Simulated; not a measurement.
# Bi2YIO4Br, PBE: a self-consistent calculation at fixed positions

Program: an electronic-structure code (development build), plane waves with its own PAW datasets. The cell is a crystal's, with a point defect. It was generated, and needn't be a real material.

## Input

Lengths are in Å, energies in eV and positions fractional. Keys for the starting density, mixing and convergence are left out.

```yaml
crystal:
  lattice:
    - [4.143605, 0.022176, 0.049843]
    - [0.022176, 4.146103, -0.030166]
    - [0.12215, -0.073928, 10.211842]
  atoms:
    - { symbol: Bi, position: [0.521842, 0.504283, 0.739981] }
    - { symbol: Bi, position: [0.500024, 0.484906, 0.272286] }
    - { symbol: "Y", position: [0.002631, 0.989779, 0.990538] }
    - { symbol: I, position: [0.985926, 0.995553, 0.50492] }
    - { symbol: O, position: [0.50805, 0.00053, 0.853826] }
    - { symbol: O, position: [0.97781, 0.513717, 0.865589] }
    - { symbol: O, position: [0.50581, 0.992523, 0.138285] }
    - { symbol: O, position: [0.019, 0.48478, 0.149414] }
    - { symbol: Br, position: [0.178702, 0.97417, 0.286589] }
kpoints:
  mp_grid: { grid: [4, 4, 2], shift: [0.5, 0.5, 0.5] }
magnetization:
  spin_polarized: false
scf:
  occupations: { method: fermi_dirac }
  lower_state_search: "off"
hamiltonian:
  pseudopotentials: { kind: paw }
  xc: pbe
basis:
  ecutwfc: 420
```

## Result

- Free energy: -41204.9618 eV per cell, -4578.3291 eV per atom (its zero depends on the PAW datasets)
- Energy extrapolated to zero smearing: -41204.8983 eV per cell
- Valence electrons: 89
- k-points at the start of the run: 16
- Spin: not polarised

Electrons near each atom are the smooth valence density's integral over a sphere (radii in Å: Bi 1.40, Y 1.40, I 1.40, O 0.95, Br 1.40). The spheres may overlap, only waves up to 11 Å⁻¹ are summed, and the values aren't ionic charges.

| Atom | Electrons |
|---|---|
| Bi 1 | 12.58 |
| Bi 2 | 12.89 |
| Y 3 | 8.67 |
| I 4 | 15.24 |
| O 5 | 5.58 |
| O 6 | 5.58 |
| O 7 | 5.63 |
| O 8 | 5.57 |
| Br 9 | 6.80 |

Long-wave Fourier components of the smooth valence density, as its integral over the cell times exp(-iG·r), in electrons:

| h k l | d, Å | Re | Im |
|---|---|---|---|
| 0 0 1 | 10.209 | 4.47 | -5.21 |
| 0 0 2 | 5.104 | -9.83 | 4.18 |
| 0 1 0 | 4.146 | 3.34 | 0.96 |
| 1 0 0 | 4.143 | 0.97 | -0.86 |
| 1 0 1 | 3.871 | -9.71 | -1.41 |
| 0 1 -1 | 3.861 | -3.27 | 2.82 |
| 0 1 1 | 3.821 | -5.51 | -2.38 |
| 1 0 -1 | 3.807 | 2.04 | 1.27 |
| 0 0 3 | 3.403 | -15.1 | 4.72 |
| 1 0 2 | 3.255 | 32.0 | 1.87 |
| 0 1 -2 | 3.241 | 30.6 | 0.85 |
| 0 1 2 | 3.195 | 29.0 | 0.74 |
| 1 0 -2 | 3.179 | 30.8 | 2.65 |
| 1 1 0 | 2.946 | 13.9 | -1.28 |

This state isn't known to be the ground state.
